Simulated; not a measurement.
# Sn3Rh3Ho3, PBE: a self-consistent calculation at fixed positions

Program: an electronic-structure code (development build), plane waves with its own PAW datasets. The cell is strained, with displaced atoms. It was generated, and needn't be a real material.

## Input

Lengths are in Å, energies in eV and positions fractional. Keys for the starting density, mixing and convergence are left out.

```yaml
crystal:
  lattice:
    - [3.692402, 6.381489, 0.06533]
    - [-3.757701, 6.419189, 0.016447]
    - [0.024432, 0.023597, 3.654796]
  atoms:
    - { symbol: Sn, position: [0.723508, 0.265649, 0.48221] }
    - { symbol: Sn, position: [0.271318, 0.009275, 0.519452] }
    - { symbol: Sn, position: [0.98099, 0.733708, 0.508019] }
    - { symbol: Rh, position: [0.017462, 0.995357, 0.991223] }
    - { symbol: Ho, position: [0.374098, 0.617877, 0.998577] }
    - { symbol: Ho, position: [0.613931, 0.987685, 0.007493] }
    - { symbol: Ho, position: [0.964532, 0.409886, 0.986066] }
    - { symbol: Rh, position: [0.3147, 0.330302, 0.490907] }
    - { symbol: Rh, position: [0.664596, 0.672989, 0.496232] }
kpoints:
  mp_grid: { grid: [3, 3, 5], shift: [0.5, 0.5, 0.5] }
magnetization:
  spin_polarized: false
scf:
  occupations: { method: fermi_dirac }
  lower_state_search: "off"
hamiltonian:
  pseudopotentials: { kind: paw }
  xc: pbe
basis:
  ecutwfc: 420
```

## Result

- Free energy: -71238.1838 eV per cell, -7915.3538 eV per atom (its zero depends on the PAW datasets)
- Energy extrapolated to zero smearing: -71237.1951 eV per cell
- Valence electrons: 156
- k-points at the start of the run: 23
- Spin: not polarised

Electrons near each atom are the smooth valence density's integral over a sphere (radii in Å: Sn 1.40, Rh 1.40, Ho 1.40). The spheres may overlap, only waves up to 11 Å⁻¹ are summed, and the values aren't ionic charges.

| Atom | Electrons |
|---|---|
| Sn 1 | 12.44 |
| Sn 2 | 12.57 |
| Sn 3 | 12.54 |
| Rh 4 | 16.50 |
| Ho 5 | 19.10 |
| Ho 6 | 19.16 |
| Ho 7 | 19.16 |
| Rh 8 | 16.36 |
| Rh 9 | 16.49 |

Long-wave Fourier components of the smooth valence density, as its integral over the cell times exp(-iG·r), in electrons:

| h k l | d, Å | Re | Im |
|---|---|---|---|
| 0 1 0 | 6.467 | -0.45 | 3.91 |
| 1 0 0 | 6.410 | 0.75 | 1.92 |
| 1 1 0 | 6.400 | -4.55 | -2.60 |
| 1 -1 0 | 3.725 | 2.75 | 10.1 |
| 1 2 0 | 3.719 | 3.92 | 11.7 |
| 2 1 0 | 3.686 | 7.21 | -17.7 |
| 0 0 1 | 3.654 | 5.09 | 1.03 |
| 0 2 0 | 3.234 | 11.8 | 0.79 |
| 2 0 0 | 3.205 | 4.32 | 3.53 |
| 2 2 0 | 3.200 | 14.1 | 0.02 |
| 1 0 1 | 3.199 | 10.6 | 3.83 |
| 1 1 1 | 3.191 | 14.3 | -1.95 |
| 0 1 -1 | 3.188 | 8.03 | 3.38 |
| 0 1 1 | 3.175 | 5.91 | 4.08 |

This state isn't known to be the ground state.
